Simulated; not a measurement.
# Ba4H4Rh, a composed functional: a self-consistent calculation at fixed positions

Program: an electronic-structure code (development build), plane waves with its own PAW datasets. The cell is a known structure type with other elements put in, at an estimated volume. It was generated, and needn't be a real material.

## Input

Lengths are in Å, energies in eV and positions fractional. Keys for the starting density, mixing and convergence are left out.

```yaml
crystal:
  lattice:
    - [0.0, 0.0, 5.35901453]
    - [4.12903471, -4.12903471, 2.67950727]
    - [4.12903471, 4.12903471, -2.67950727]
  atoms:
    - { symbol: Ba, position: [0.211, 0.184, 0.606] }
    - { symbol: Ba, position: [0.395, 0.394, 0.184] }
    - { symbol: Ba, position: [0.789, 0.816, 0.394] }
    - { symbol: Ba, position: [0.605, 0.606, 0.816] }
    - { symbol: H, position: [0.292, 0.774, 0.358] }
    - { symbol: H, position: [0.066, 0.642, 0.774] }
    - { symbol: H, position: [0.708, 0.226, 0.642] }
    - { symbol: H, position: [0.934, 0.358, 0.226] }
    - { symbol: Rh, position: [0.0, 0.0, 0.0] }
kpoints:
  mp_grid: { grid: [4, 3, 3], shift: [0.5, 0.0, 0.0] }
magnetization:
  spin_polarized: false
scf:
  occupations: { method: fermi_dirac }
  lower_state_search: "off"
hamiltonian:
  pseudopotentials: { kind: paw }
  xc:
    exchange: { pbe: { weight: 1.0, kappa: 0.46, mu: 0.1782 } }
    correlation: lda
basis:
  ecutwfc: 420
```

## Result

- Free energy: -30335.0597 eV per cell, -3370.5622 eV per atom (its zero depends on the PAW datasets)
- Energy extrapolated to zero smearing: -30334.9650 eV per cell
- Valence electrons: 61
- k-points at the start of the run: 18
- Spin: not polarised

Electrons near each atom are the smooth valence density's integral over a sphere (radii in Å: Ba 1.40, H 0.66, Rh 1.40). The spheres may overlap, only waves up to 11 Å⁻¹ are summed, and the values aren't ionic charges.

| Atom | Electrons |
|---|---|
| Ba 1 | 7.47 |
| Ba 2 | 7.47 |
| Ba 3 | 7.47 |
| Ba 4 | 7.47 |
| H 5 | 0.64 |
| H 6 | 0.64 |
| H 7 | 0.64 |
| H 8 | 0.64 |
| Rh 9 | 15.97 |

Long-wave Fourier components of the smooth valence density, as its integral over the cell times exp(-iG·r), in electrons:

| h k l | d, Å | Re | Im |
|---|---|---|---|
| 0 0 1 | 5.839 | 8.61 | 0.00 |
| 0 1 0 | 5.839 | 8.61 | 0.00 |
| 1 0 -1 | 4.495 | 8.64 | 0.00 |
| 1 1 -1 | 4.495 | 8.64 | 0.00 |
| 1 0 0 | 4.495 | 8.64 | 0.00 |
| 1 1 0 | 4.495 | 8.64 | 0.00 |
| 0 1 1 | 4.129 | 6.26 | 0.00 |
| 0 1 -1 | 4.129 | 6.26 | 0.00 |
| 1 0 -2 | 3.041 | 21.8 | 0.00 |
| 1 2 0 | 3.041 | 7.53 | 0.00 |
| 1 2 -1 | 3.041 | 21.8 | 0.00 |
| 1 -1 -1 | 3.041 | 7.54 | 0.00 |
| 1 0 1 | 3.041 | 7.53 | 0.00 |
| 1 1 1 | 3.041 | 21.8 | 0.00 |

This state isn't known to be the ground state.
